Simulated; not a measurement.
# H2Y2C, r2SCAN: a self-consistent calculation at fixed positions

Program: an electronic-structure code (development build), plane waves with its own PAW datasets. The cell is a slab in vacuum. It was generated, and needn't be a real material.

## Input

Lengths are in Å, energies in eV and positions fractional. Keys for the starting density, mixing and convergence are left out.

```yaml
crystal:
  lattice:
    - [3.702623, 0.0, 0.0]
    - [-0.114497, -5.966387, 0.0]
    - [0.0, 0.0, 19.1895315]
  atoms:
    - { symbol: H, position: [0.406109, 0.566307, 0.44294985] }
    - { symbol: H, position: [0.893822, 0.393016, 0.5049643] }
    - { symbol: "Y", position: [0.358879, 0.256905, 0.45929261] }
    - { symbol: "Y", position: [0.901896, 0.770402, 0.506478] }
    - { symbol: C, position: [0.436581, 0.006883, 0.55705016] }
kpoints:
  mp_grid: { grid: [5, 3, 1], shift: [0.0, 0.0, 0.0] }
magnetization:
  spin_polarized: false
scf:
  occupations: { method: gaussian, width: 0.0217 }
  lower_state_search: "off"
hamiltonian:
  pseudopotentials: { kind: paw }
  xc: r2scan
efield:
  axis: 3
  dipole_correction: true
basis:
  ecutwfc: 500
```

## Result

- Free energy: -7999.4680 eV per cell, -1599.8936 eV per atom (its zero depends on the PAW datasets)
- Energy extrapolated to zero smearing: -7999.4670 eV per cell
- Valence electrons: 28
- k-points at the start of the run: 8
- Spin: not polarised

Electrons near each atom are the smooth valence density's integral over a sphere (radii in Å: H 0.66, Y 1.40, C 1.06). The spheres may overlap, only waves up to 11 Å⁻¹ are summed, and the values aren't ionic charges.

| Atom | Electrons |
|---|---|
| H 1 | 0.71 |
| H 2 | 0.69 |
| Y 3 | 8.93 |
| Y 4 | 8.77 |
| C 5 | 3.34 |

Long-wave Fourier components of the smooth valence density, as its integral over the cell times exp(-iG·r), in electrons:

| h k l | d, Å | Re | Im |
|---|---|---|---|
| 0 0 1 | 19.189 | -26.7 | -1.12 |
| 0 0 2 | 9.595 | 23.3 | 2.02 |
| 0 0 3 | 6.396 | -18.5 | -2.62 |
| 0 1 0 | 5.966 | 2.92 | -0.43 |
| 0 1 1 | 5.697 | -4.80 | 1.92 |
| 0 1 -1 | 5.697 | -0.55 | -1.53 |
| 0 1 2 | 5.067 | 5.98 | -2.67 |
| 0 1 -2 | 5.067 | -1.92 | 3.58 |
| 0 0 4 | 4.797 | 13.5 | 2.94 |
| 0 1 3 | 4.363 | -6.45 | 2.57 |
| 0 1 -3 | 4.363 | 4.07 | -5.33 |
| 0 0 5 | 3.838 | -8.78 | -3.03 |
| 0 1 4 | 3.739 | 6.36 | -1.71 |
| 0 1 -4 | 3.739 | -5.60 | 6.50 |

This state isn't known to be the ground state.
